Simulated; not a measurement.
# Co3Ti, RPBE: a self-consistent calculation at fixed positions

Program: an electronic-structure code (development build), plane waves with its own PAW datasets. The cell is strained, with displaced atoms. It was generated, and needn't be a real material.

## Input

Lengths are in Å, energies in eV and positions fractional. Keys for the starting density, mixing and convergence are left out.

```yaml
crystal:
  lattice:
    - [3.675945, 0.060022, -0.031439]
    - [0.060022, 3.495241, -0.015086]
    - [-0.031439, -0.015086, 3.578787]
  atoms:
    - { symbol: Co, position: [0.008629, 0.504926, 0.470775] }
    - { symbol: Co, position: [0.509085, 0.010062, 0.555063] }
    - { symbol: Co, position: [0.479864, 0.537049, 0.99745] }
    - { symbol: Ti, position: [0.985795, 0.993355, 0.981304] }
kpoints:
  mp_grid: { grid: [5, 5, 5], shift: [0.5, 0.0, 0.5] }
magnetization:
  spin_polarized: true
scf:
  occupations: { method: fermi_dirac }
hamiltonian:
  pseudopotentials: { kind: paw }
  xc: rpbe
basis:
  ecutwfc: 420
```

## Result

- Free energy: -17897.6675 eV per cell, -4474.4169 eV per atom (its zero depends on the PAW datasets)
- Energy extrapolated to zero smearing: -17897.5924 eV per cell
- Valence electrons: 63
- k-points at the start of the run: 63
- Spin: collinear
- Total spin moment of the cell: about 2.6 μB

Electrons near each atom are the smooth valence density's integral over a sphere (radii in Å: Co 1.39, Ti 1.40). The spheres may overlap, only waves up to 11 Å⁻¹ are summed, and the values aren't ionic charges. The spin moments are the program's own, from other spheres that don't overlap.

| Atom | Electrons | Spin moment, μB |
|---|---|---|
| Co 1 | 17.08 | 0.99 |
| Co 2 | 17.14 | 1.08 |
| Co 3 | 17.12 | 1.09 |
| Ti 4 | 11.51 | -0.31 |

Long-wave Fourier components of the smooth valence density, as its integral over the cell times exp(-iG·r), in electrons:

| h k l | d, Å | Re | Im |
|---|---|---|---|
| 1 0 0 | 3.674 | -5.26 | -0.95 |
| 0 0 1 | 3.578 | -4.37 | 3.36 |
| 0 1 0 | 3.494 | -5.01 | 3.05 |
| 1 0 -1 | 2.586 | -5.25 | 4.59 |
| 1 1 0 | 2.575 | -5.16 | 1.99 |
| 1 0 1 | 2.542 | -6.00 | -6.33 |
| 0 1 -1 | 2.510 | -4.60 | -3.28 |
| 1 -1 0 | 2.491 | -5.85 | 4.48 |
| 0 1 1 | 2.490 | -4.13 | 9.68 |
| 1 1 -1 | 2.108 | 34.3 | -1.56 |
| 1 1 1 | 2.072 | 33.2 | -3.11 |
| 1 -1 -1 | 2.050 | 32.7 | 4.29 |
| 1 -1 1 | 2.039 | 32.5 | 2.67 |
| 2 0 0 | 1.837 | 30.2 | 0.99 |

This state isn't known to be the ground state.
